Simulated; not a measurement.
# SrV3O6, revPBE +U: a self-consistent calculation at fixed positions

Program: an electronic-structure code (development build), plane waves with its own PAW datasets. The cell is a known structure type with other elements put in, at an estimated volume. It was generated, and needn't be a real material.

## Input

Lengths are in Å, energies in eV and positions fractional. Keys for the starting density, mixing and convergence are left out.

```yaml
crystal:
  lattice:
    - [5.472591, 3.159603, 1.115234]
    - [-5.472591, 3.159603, 1.115234]
    - [0.0, 0.0, 3.345703]
  atoms:
    - { symbol: Sr, position: [0.0, 0.0, 0.7871] }
    - { symbol: V, position: [0.4897, 0.4898, 0.7965] }
    - { symbol: V, position: [0.5102, 0.9999, 0.2863] }
    - { symbol: V, position: [0.0001, 0.5103, 0.2862] }
    - { symbol: O, position: [0.4849, 0.224, 0.5386] }
    - { symbol: O, position: [0.776, 0.2609, 0.7626] }
    - { symbol: O, position: [0.7391, 0.5151, 0.0235] }
    - { symbol: O, position: [0.5151, 0.7391, 0.0235] }
    - { symbol: O, position: [0.224, 0.4849, 0.5386] }
    - { symbol: O, position: [0.2609, 0.776, 0.7626] }
kpoints:
  mp_grid: { grid: [4, 4, 6], shift: [0.5, 0.5, 0.0] }
magnetization:
  spin_polarized: true
scf:
  occupations: { method: fermi_dirac }
hamiltonian:
  pseudopotentials: { kind: paw }
  xc: revpbe
  hubbard:
    projectors: all-electron-ortho-atomic
    sites: [{ species: V, l: d, u_eff: 6.46 }]
    double_counting: amf
basis:
  ecutwfc: 420
```

## Result

- Free energy: -15711.0670 eV per cell, -1571.1067 eV per atom (its zero depends on the PAW datasets)
- Energy extrapolated to zero smearing: -15710.9890 eV per cell
- Valence electrons: 85
- k-points at the start of the run: 48
- Spin: collinear
- Total spin moment of the cell: about 0.2 μB

Electrons near each atom are the smooth valence density's integral over a sphere (radii in Å: Sr 1.40, V 1.40, O 0.95). The spheres may overlap, only waves up to 11 Å⁻¹ are summed, and the values aren't ionic charges. The spin moments are the program's own, from other spheres that don't overlap.

| Atom | Electrons | Spin moment, μB |
|---|---|---|
| Sr 1 | 8.13 | 0.03 |
| V 2 | 12.82 | 0.07 |
| V 3 | 12.83 | 0.07 |
| V 4 | 12.83 | 0.07 |
| O 5 | 5.72 | -0.01 |
| O 6 | 5.72 | -0.01 |
| O 7 | 5.72 | -0.01 |
| O 8 | 5.72 | -0.01 |
| O 9 | 5.72 | -0.01 |
| O 10 | 5.72 | -0.01 |

Long-wave Fourier components of the smooth valence density, as its integral over the cell times exp(-iG·r), in electrons:

| h k l | d, Å | Re | Im |
|---|---|---|---|
| 0 1 0 | 5.473 | -13.5 | 0.01 |
| 1 0 0 | 5.473 | -13.5 | -0.01 |
| 1 -1 0 | 5.473 | -13.5 | 0.01 |
| 1 1 0 | 3.160 | 2.55 | -0.29 |
| 1 -2 0 | 3.160 | 2.55 | -0.29 |
| 2 -1 0 | 3.160 | 2.55 | 0.29 |
| 0 0 1 | 3.155 | 0.64 | 6.67 |
| 0 1 1 | 3.155 | 0.64 | 6.68 |
| 1 0 1 | 3.155 | 0.64 | 6.67 |
| 0 2 0 | 2.736 | 18.9 | 0.00 |
| 2 0 0 | 2.736 | 18.9 | 0.00 |
| 2 -2 0 | 2.736 | 18.9 | 0.00 |
| 1 1 1 | 2.733 | 8.00 | 17.9 |
| 1 -1 1 | 2.733 | 8.00 | 17.9 |

This state isn't known to be the ground state.
